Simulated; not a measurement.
# Mn2F8Sr2, PBE +U: a self-consistent calculation at fixed positions

Program: an electronic-structure code (development build), plane waves with its own PAW datasets. The cell is a known structure type with other elements put in, then strained and with its atoms displaced. It was generated, and needn't be a real material.

## Input

Lengths are in Å, energies in eV and positions fractional. Keys for the starting density, mixing and convergence are left out.

```yaml
crystal:
  lattice:
    - [-0.0823, 5.814733, -0.229088]
    - [5.810084, -0.0823, 0.068687]
    - [2.797783, 3.086703, -5.534216]
  atoms:
    - { symbol: Mn, position: [0.986532, 0.97276, 0.971282], spin: 4.5 }
    - { symbol: Mn, position: [0.49868, 0.496461, 0.995989], spin: -4.5 }
    - { symbol: F, position: [0.481538, 0.470153, 0.710266] }
    - { symbol: F, position: [0.518201, 0.152924, 0.307971] }
    - { symbol: F, position: [0.823633, 0.820684, 0.739717] }
    - { symbol: F, position: [0.204276, 0.53486, 0.274428] }
    - { symbol: F, position: [0.916655, 0.28507, 0.784067] }
    - { symbol: F, position: [0.065596, 0.062447, 0.259808] }
    - { symbol: F, position: [0.274178, 0.926598, 0.772071] }
    - { symbol: F, position: [0.68255, 0.732374, 0.223785] }
    - { symbol: Sr, position: [0.77499, 0.261977, 0.541089] }
    - { symbol: Sr, position: [0.255763, 0.747841, 0.496592] }
kpoints:
  mp_grid: { grid: [4, 4, 4], shift: [0.0, 0.0, 0.5] }
magnetization:
  spin_polarized: true
scf:
  occupations: { method: gaussian, width: 0.2252 }
hamiltonian:
  pseudopotentials: { kind: paw }
  xc: pbe
  hubbard:
    projectors: all-electron-ortho-atomic
    sites: [{ species: Mn, l: d, u_eff: 5.0 }]
basis:
  ecutwfc: 420
```

## Result

- Free energy: -21364.0792 eV per cell, -1780.3399 eV per atom (its zero depends on the PAW datasets)
- Energy extrapolated to zero smearing: -21364.0792 eV per cell
- Valence electrons: 106
- k-points at the start of the run: 32
- Spin: collinear
- Total spin moment of the cell: about 0.0 μB

Electrons near each atom are the smooth valence density's integral over a sphere (radii in Å: Mn 1.40, F 0.96, Sr 1.40). The spheres may overlap, only waves up to 11 Å⁻¹ are summed, and the values aren't ionic charges. The spin moments are the program's own, from other spheres that don't overlap.

| Atom | Electrons | Spin moment, μB |
|---|---|---|
| Mn 1 | 15.26 | 3.61 |
| Mn 2 | 13.88 | -4.10 |
| F 3 | 6.74 | -0.02 |
| F 4 | 6.70 | -0.01 |
| F 5 | 6.73 | -0.01 |
| F 6 | 6.76 | -0.03 |
| F 7 | 6.77 | 0.03 |
| F 8 | 6.67 | 0.01 |
| F 9 | 6.84 | 0.06 |
| F 10 | 6.80 | 0.05 |
| Sr 11 | 8.15 | 0.00 |
| Sr 12 | 8.13 | 0.00 |

Long-wave Fourier components of the smooth valence density, as its integral over the cell times exp(-iG·r), in electrons:

| h k l | d, Å | Re | Im |
|---|---|---|---|
| 0 0 1 | 5.440 | 8.42 | 4.39 |
| 1 0 1 | 5.295 | -3.65 | 7.12 |
| 0 1 0 | 5.171 | 2.87 | 3.13 |
| 0 1 1 | 5.076 | 1.82 | 3.62 |
| 1 0 0 | 4.957 | 0.62 | 0.57 |
| 1 -1 0 | 4.160 | 20.9 | 1.14 |
| 1 1 1 | 4.049 | 18.8 | 12.3 |
| 1 -1 1 | 3.427 | 35.4 | 0.02 |
| 1 1 2 | 3.312 | 26.9 | 4.78 |
| 1 -1 -1 | 3.194 | 26.5 | -0.69 |
| 1 0 2 | 3.191 | 4.62 | 5.59 |
| 1 1 0 | 3.188 | 32.2 | 0.80 |
| 0 1 -1 | 3.107 | 0.99 | 2.89 |
| 0 1 2 | 3.046 | -0.82 | 7.50 |

This state isn't known to be the ground state.
